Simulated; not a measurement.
# YbP2Co2, PBE: a self-consistent calculation at fixed positions

Program: an electronic-structure code (development build), plane waves with its own PAW datasets. The cell is a known structure type with other elements put in, then strained and with its atoms displaced. It was generated, and needn't be a real material.

## Input

Lengths are in Å, energies in eV and positions fractional. Keys for the starting density, mixing and convergence are left out.

```yaml
crystal:
  lattice:
    - [0.019406, 3.895902, 0.000151]
    - [3.846965, 0.019406, -0.005387]
    - [1.939738, 1.95747, -4.717695]
  atoms:
    - { symbol: Yb, position: [0.046492, 0.057612, 0.044262] }
    - { symbol: P, position: [0.520282, 0.404934, 0.198265] }
    - { symbol: P, position: [0.586246, 0.586917, 0.791351] }
    - { symbol: Co, position: [0.77272, 0.248889, 0.442955] }
    - { symbol: Co, position: [0.236959, 0.753636, 0.543219] }
kpoints:
  mp_grid: { grid: [5, 5, 4], shift: [0.0, 0.5, 0.0] }
magnetization:
  spin_polarized: false
scf:
  occupations: { method: fermi_dirac, width: 0.0681 }
  lower_state_search: "off"
hamiltonian:
  pseudopotentials: { kind: paw }
  xc: pbe
basis:
  ecutwfc: 420
```

## Result

- Free energy: -25559.8060 eV per cell, -5111.9612 eV per atom (its zero depends on the PAW datasets)
- Energy extrapolated to zero smearing: -25559.7615 eV per cell
- Valence electrons: 68
- k-points at the start of the run: 51
- Spin: not polarised

Electrons near each atom are the smooth valence density's integral over a sphere (radii in Å: Yb 1.40, P 1.39, Co 1.39). The spheres may overlap, only waves up to 11 Å⁻¹ are summed, and the values aren't ionic charges.

| Atom | Electrons |
|---|---|
| Yb 1 | 22.44 |
| P 2 | 5.92 |
| P 3 | 5.30 |
| Co 4 | 17.40 |
| Co 5 | 16.94 |

Long-wave Fourier components of the smooth valence density, as its integral over the cell times exp(-iG·r), in electrons:

| h k l | d, Å | Re | Im |
|---|---|---|---|
| 0 0 1 | 4.715 | -7.07 | -6.73 |
| 1 0 0 | 3.601 | 15.9 | -3.73 |
| 1 0 1 | 3.600 | 18.6 | -9.04 |
| 0 1 1 | 3.565 | 1.84 | -11.4 |
| 0 1 0 | 3.558 | 13.2 | -6.58 |
| 1 1 1 | 2.751 | -11.9 | -13.4 |
| 1 -1 0 | 2.724 | -5.93 | 0.64 |
| 1 0 -1 | 2.446 | 4.68 | 0.56 |
| 1 0 2 | 2.446 | -0.40 | -11.8 |
| 0 1 2 | 2.437 | 22.8 | -10.1 |
| 0 1 -1 | 2.431 | 21.3 | -1.53 |
| 1 1 2 | 2.378 | 23.4 | -12.0 |
| 1 1 0 | 2.374 | 34.1 | -9.67 |
| 1 -1 -1 | 2.361 | 33.7 | 2.96 |

This state isn't known to be the ground state.
